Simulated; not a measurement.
# SnI4, PBEsol: a self-consistent calculation at fixed positions

Program: an electronic-structure code (development build), plane waves with its own PAW datasets. The cell is strained, with displaced atoms. It was generated, and needn't be a real material.

## Input

Lengths are in Å, energies in eV and positions fractional. Keys for the starting density, mixing and convergence are left out.

```yaml
crystal:
  lattice:
    - [6.205417, -0.039065, 0.144161]
    - [-0.039065, 6.112383, -0.116859]
    - [0.144161, -0.116859, 6.000972]
  atoms:
    - { symbol: Sn, position: [0.009241, 0.997909, 0.997354] }
    - { symbol: I, position: [0.242007, 0.246395, 0.247744] }
    - { symbol: I, position: [0.75353, 0.74379, 0.25425] }
    - { symbol: I, position: [0.251368, 0.753111, 0.743925] }
    - { symbol: I, position: [0.753636, 0.25171, 0.746492] }
kpoints:
  mp_grid: { grid: [3, 3, 3], shift: [0.5, 0.5, 0.5] }
magnetization:
  spin_polarized: false
scf:
  occupations: { method: gaussian, width: 0.0819 }
  lower_state_search: "off"
hamiltonian:
  pseudopotentials: { kind: paw }
  xc: pbesol
basis:
  ecutwfc: 420
```

## Result

- Free energy: -35680.0896 eV per cell, -7136.0179 eV per atom (its zero depends on the PAW datasets)
- Energy extrapolated to zero smearing: -35680.0896 eV per cell
- Valence electrons: 82
- k-points at the start of the run: 14
- Spin: not polarised

Electrons near each atom are the smooth valence density's integral over a sphere (radii in Å: Sn 1.40, I 1.40). The spheres may overlap, only waves up to 11 Å⁻¹ are summed, and the values aren't ionic charges.

| Atom | Electrons |
|---|---|
| Sn 1 | 12.33 |
| I 2 | 15.11 |
| I 3 | 15.08 |
| I 4 | 15.12 |
| I 5 | 15.05 |

Long-wave Fourier components of the smooth valence density, as its integral over the cell times exp(-iG·r), in electrons:

| h k l | d, Å | Re | Im |
|---|---|---|---|
| 1 0 0 | 6.200 | 13.2 | -0.62 |
| 0 1 0 | 6.109 | 11.8 | 0.14 |
| 0 0 1 | 5.993 | 10.8 | 0.19 |
| 1 0 1 | 4.413 | 10.1 | -1.52 |
| 1 -1 0 | 4.376 | 10.0 | -1.16 |
| 0 1 -1 | 4.362 | 10.1 | -1.10 |
| 1 1 0 | 4.327 | 10.1 | -2.42 |
| 1 0 -1 | 4.211 | 9.88 | -0.34 |
| 0 1 1 | 4.199 | 9.91 | -0.11 |
| 1 -1 1 | 3.640 | 9.50 | -47.3 |
| 1 1 1 | 3.518 | 8.27 | 45.4 |
| 1 1 -1 | 3.499 | 8.89 | -46.1 |
| 1 -1 -1 | 3.437 | 9.90 | 44.2 |
| 2 0 0 | 3.100 | -33.2 | -0.91 |

This state isn't known to be the ground state.
